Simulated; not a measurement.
# Tl4In4S8, a composed functional: a self-consistent calculation at fixed positions

Program: an electronic-structure code (development build), plane waves with its own PAW datasets. The cell is a known structure type with other elements put in, at an estimated volume, with no exact symmetry. It was generated, and needn't be a real material.

## Input

Lengths are in Å, energies in eV and positions fractional. Keys for the starting density, mixing and convergence are left out.

```yaml
crystal:
  lattice:
    - [-0.08590379, 4.61018835, -0.11596528]
    - [6.16688696, -2.43033685, 0.01492251]
    - [1.97649788, 0.30498742, -13.31652008]
  atoms:
    - { symbol: Tl, position: [0.049127, 0.984114, 0.756435] }
    - { symbol: Tl, position: [0.003054, 0.998181, 0.232294] }
    - { symbol: Tl, position: [0.565541, 0.022497, 0.510562] }
    - { symbol: Tl, position: [0.534418, 0.030435, 0.01139] }
    - { symbol: In, position: [0.225022, 0.510702, 0.404993] }
    - { symbol: In, position: [0.33593, 0.561188, 0.873316] }
    - { symbol: In, position: [0.783346, 0.448221, 0.637422] }
    - { symbol: In, position: [0.729334, 0.50816, 0.13013] }
    - { symbol: S, position: [0.534859, 0.298385, 0.329719] }
    - { symbol: S, position: [0.796555, 0.307321, 0.800218] }
    - { symbol: S, position: [0.532739, 0.710828, 0.702717] }
    - { symbol: S, position: [0.219122, 0.740714, 0.202757] }
    - { symbol: S, position: [0.285077, 0.217011, 0.595196] }
    - { symbol: S, position: [0.965516, 0.195782, 0.081528] }
    - { symbol: S, position: [0.753128, 0.802893, 0.419921] }
    - { symbol: S, position: [0.021998, 0.768036, 0.917494] }
kpoints:
  mp_grid: { grid: [4, 3, 2], shift: [0.0, 0.5, 0.0] }
magnetization:
  spin_polarized: false
scf:
  occupations: { method: methfessel_paxton, width: 0.1419 }
  lower_state_search: "off"
hamiltonian:
  pseudopotentials: { kind: paw }
  xc: { exchange: { rpw86: 0.69, rpbe: 0.31 }, correlation: pbesol }
basis:
  ecutwfc: 420
```

## Result

- Free energy: -75982.6432 eV per cell, -4748.9152 eV per atom (its zero depends on the PAW datasets)
- Energy extrapolated to zero smearing: -75982.6417 eV per cell
- Valence electrons: 152
- k-points at the start of the run: 14
- Spin: not polarised

Electrons near each atom are the smooth valence density's integral over a sphere (radii in Å: Tl 1.40, In 1.40, S 1.32). The spheres may overlap, only waves up to 11 Å⁻¹ are summed, and the values aren't ionic charges.

| Atom | Electrons |
|---|---|
| Tl 1 | 11.41 |
| Tl 2 | 11.47 |
| Tl 3 | 11.36 |
| Tl 4 | 11.45 |
| In 5 | 11.38 |
| In 6 | 11.53 |
| In 7 | 11.65 |
| In 8 | 11.40 |
| S 9 | 5.23 |
| S 10 | 5.40 |
| S 11 | 5.42 |
| S 12 | 5.43 |
| S 13 | 5.49 |
| S 14 | 5.62 |
| S 15 | 5.37 |
| S 16 | 5.37 |

Long-wave Fourier components of the smooth valence density, as the integral over the cell of the density times exp(-iG·r), in electrons:

| h k l | d, Å | Re | Im |
|---|---|---|---|
| 0 0 1 | 13.289 | -0.04 | 3.19 |
| 0 0 2 | 6.645 | -3.97 | -3.98 |
| 0 1 0 | 6.046 | 0.13 | -0.03 |
| 0 1 1 | 5.857 | 3.04 | 2.41 |
| 0 1 -1 | 5.207 | 2.54 | 8.03 |
| 0 1 2 | 4.864 | -7.94 | -9.47 |
| 0 0 3 | 4.430 | -6.77 | -6.82 |
| 1 -1 0 | 4.370 | -2.34 | -1.88 |
| 1 0 0 | 4.237 | -1.03 | 5.91 |
| 0 1 -2 | 4.162 | 13.7 | 0.39 |
| 1 0 1 | 4.161 | 5.07 | -2.67 |
| 1 -1 -1 | 4.160 | -0.04 | -1.64 |
| 1 -1 1 | 4.142 | -1.46 | -5.75 |
| 1 0 -1 | 3.923 | 4.26 | 2.52 |

This state isn't known to be the ground state.
